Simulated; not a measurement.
# Eu4N4, a composed functional: a self-consistent calculation at fixed positions

Program: an electronic-structure code (development build), plane waves with its own PAW datasets. The cell is disordered. It was generated, and needn't be a real material.

## Input

Lengths are in Å, energies in eV and positions fractional. Keys for the starting density, mixing and convergence are left out.

```yaml
crystal:
  lattice:
    - [4.218598, 0.297872, 0.320509]
    - [0.446249, 6.084697, 0.089342]
    - [1.111748, 0.772387, 5.205187]
  atoms:
    - { symbol: Eu, position: [0.239712, 0.240819, 0.809507] }
    - { symbol: Eu, position: [0.692042, 0.624349, 0.65451] }
    - { symbol: Eu, position: [0.976903, 0.775295, 0.059005] }
    - { symbol: Eu, position: [0.908892, 0.146388, 0.403115] }
    - { symbol: "N", position: [0.411978, 0.483923, 0.400101] }
    - { symbol: "N", position: [0.426499, 0.945306, 0.099933] }
    - { symbol: "N", position: [0.2014, 0.768186, 0.417464] }
    - { symbol: "N", position: [0.486607, 0.934909, 0.392797] }
kpoints:
  mp_grid: { grid: [5, 3, 4], shift: [0.5, 0.0, 0.5] }
magnetization:
  spin_polarized: false
scf:
  occupations: { method: fermi_dirac, width: 0.0232 }
hamiltonian:
  pseudopotentials: { kind: paw }
  xc: { exchange: r2scan, correlation: pbe }
basis:
  ecutwfc: 500
```

## Result

- Free energy: -36623.5004 eV per cell, -4577.9375 eV per atom (its zero depends on the PAW datasets)
- Energy extrapolated to zero smearing: -36623.4911 eV per cell
- Valence electrons: 88
- k-points at the start of the run: 30
- Spin: not polarised

Electrons near each atom are the smooth valence density's integral over a sphere (radii in Å: Eu 1.40, N 1.02). The spheres may overlap, only waves up to 11 Å⁻¹ are summed, and the values aren't ionic charges.

| Atom | Electrons |
|---|---|
| Eu 1 | 15.00 |
| Eu 2 | 15.04 |
| Eu 3 | 15.01 |
| Eu 4 | 14.97 |
| N 5 | 4.65 |
| N 6 | 4.88 |
| N 7 | 4.83 |
| N 8 | 4.93 |

Long-wave Fourier components of the smooth valence density, as its integral over the cell times exp(-iG·r), in electrons:

| h k l | d, Å | Re | Im |
|---|---|---|---|
| 0 1 0 | 5.980 | 6.00 | 5.81 |
| 0 0 1 | 5.100 | -8.31 | 1.12 |
| 0 1 1 | 4.176 | 10.8 | -7.23 |
| 1 0 0 | 4.040 | 8.64 | -0.47 |
| 1 0 1 | 3.691 | 8.66 | -16.3 |
| 0 1 -1 | 3.640 | -2.38 | 18.7 |
| 1 1 0 | 3.514 | -4.07 | -5.35 |
| 1 1 1 | 3.449 | -4.51 | -4.65 |
| 1 -1 0 | 3.203 | 16.6 | -2.93 |
| 0 2 0 | 2.990 | -15.9 | -10.9 |
| 1 -1 1 | 2.902 | 6.05 | 2.72 |
| 1 0 -1 | 2.817 | 4.43 | -3.03 |
| 0 2 1 | 2.751 | -0.97 | 6.07 |
| 1 2 1 | 2.577 | -28.5 | 17.5 |

This state isn't known to be the ground state.
